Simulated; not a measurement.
# P2Ag4O4, a composed functional: a self-consistent calculation at fixed positions

Program: an electronic-structure code (development build), plane waves with its own PAW datasets. The cell is a known structure type with other elements put in, then strained and with its atoms displaced. It was generated, and needn't be a real material.

## Input

Lengths are in Å, energies in eV and positions fractional. Keys for the starting density, mixing and convergence are left out.

```yaml
crystal:
  lattice:
    - [-0.071501, 5.729723, 0.084233]
    - [5.545985, -0.071501, 0.196976]
    - [2.564018, 2.755035, -4.655498]
  atoms:
    - { symbol: P, position: [0.875878, 0.125613, 0.743182] }
    - { symbol: P, position: [0.131065, 0.891325, 0.234258] }
    - { symbol: Ag, position: [0.486292, 0.494573, 0.996531] }
    - { symbol: Ag, position: [0.490444, 0.992365, 0.505857] }
    - { symbol: Ag, position: [0.996291, 0.494068, 0.99604] }
    - { symbol: Ag, position: [0.512426, 0.495543, 0.490792] }
    - { symbol: O, position: [0.378117, 0.124455, 0.72586] }
    - { symbol: O, position: [0.137055, 0.379636, 0.222422] }
    - { symbol: O, position: [0.626251, 0.861737, 0.276455] }
    - { symbol: O, position: [0.867775, 0.604648, 0.757356] }
kpoints:
  mp_grid: { grid: [4, 4, 4], shift: [0.0, 0.0, 0.5] }
magnetization:
  spin_polarized: false
scf:
  occupations: { method: fermi_dirac }
  lower_state_search: "off"
hamiltonian:
  pseudopotentials: { kind: paw }
  xc: { exchange: { slater: 0.36, pbe: 0.64 }, correlation: lyp }
basis:
  ecutwfc: 420
```

## Result

- Free energy: -33787.4235 eV per cell, -3378.7423 eV per atom (its zero depends on the PAW datasets)
- Energy extrapolated to zero smearing: -33787.3239 eV per cell
- Valence electrons: 110
- k-points at the start of the run: 32
- Spin: not polarised

Electrons near each atom are the smooth valence density's integral over a sphere (radii in Å: P 1.39, Ag 1.40, O 0.95). The spheres may overlap, only waves up to 11 Å⁻¹ are summed, and the values aren't ionic charges.

| Atom | Electrons |
|---|---|
| P 1 | 3.67 |
| P 2 | 3.68 |
| Ag 3 | 18.85 |
| Ag 4 | 19.73 |
| Ag 5 | 19.00 |
| Ag 6 | 18.78 |
| O 7 | 5.90 |
| O 8 | 5.80 |
| O 9 | 5.85 |
| O 10 | 5.69 |

Long-wave Fourier components of the smooth valence density, as its integral over the cell times exp(-iG·r), in electrons:

| h k l | d, Å | Re | Im |
|---|---|---|---|
| 1 0 0 | 4.984 | -28.0 | -0.80 |
| 0 1 0 | 4.948 | -28.1 | -1.15 |
| 1 0 1 | 4.847 | 28.9 | -1.63 |
| 0 0 1 | 4.785 | -0.29 | 0.51 |
| 0 1 1 | 4.647 | -28.2 | -1.25 |
| 1 -1 0 | 4.034 | 0.30 | -0.77 |
| 1 1 1 | 3.927 | 1.06 | 1.81 |
| 1 1 0 | 3.150 | -14.4 | -2.11 |
| 1 -1 1 | 3.131 | 14.2 | 0.20 |
| 1 -1 -1 | 3.039 | -14.1 | 5.01 |
| 1 1 2 | 2.933 | 13.7 | 2.35 |
| 2 0 1 | 2.863 | -19.8 | 3.33 |
| 0 1 -1 | 2.854 | -28.1 | -1.86 |
| 1 0 -1 | 2.825 | 27.6 | -1.96 |

This state isn't known to be the ground state.
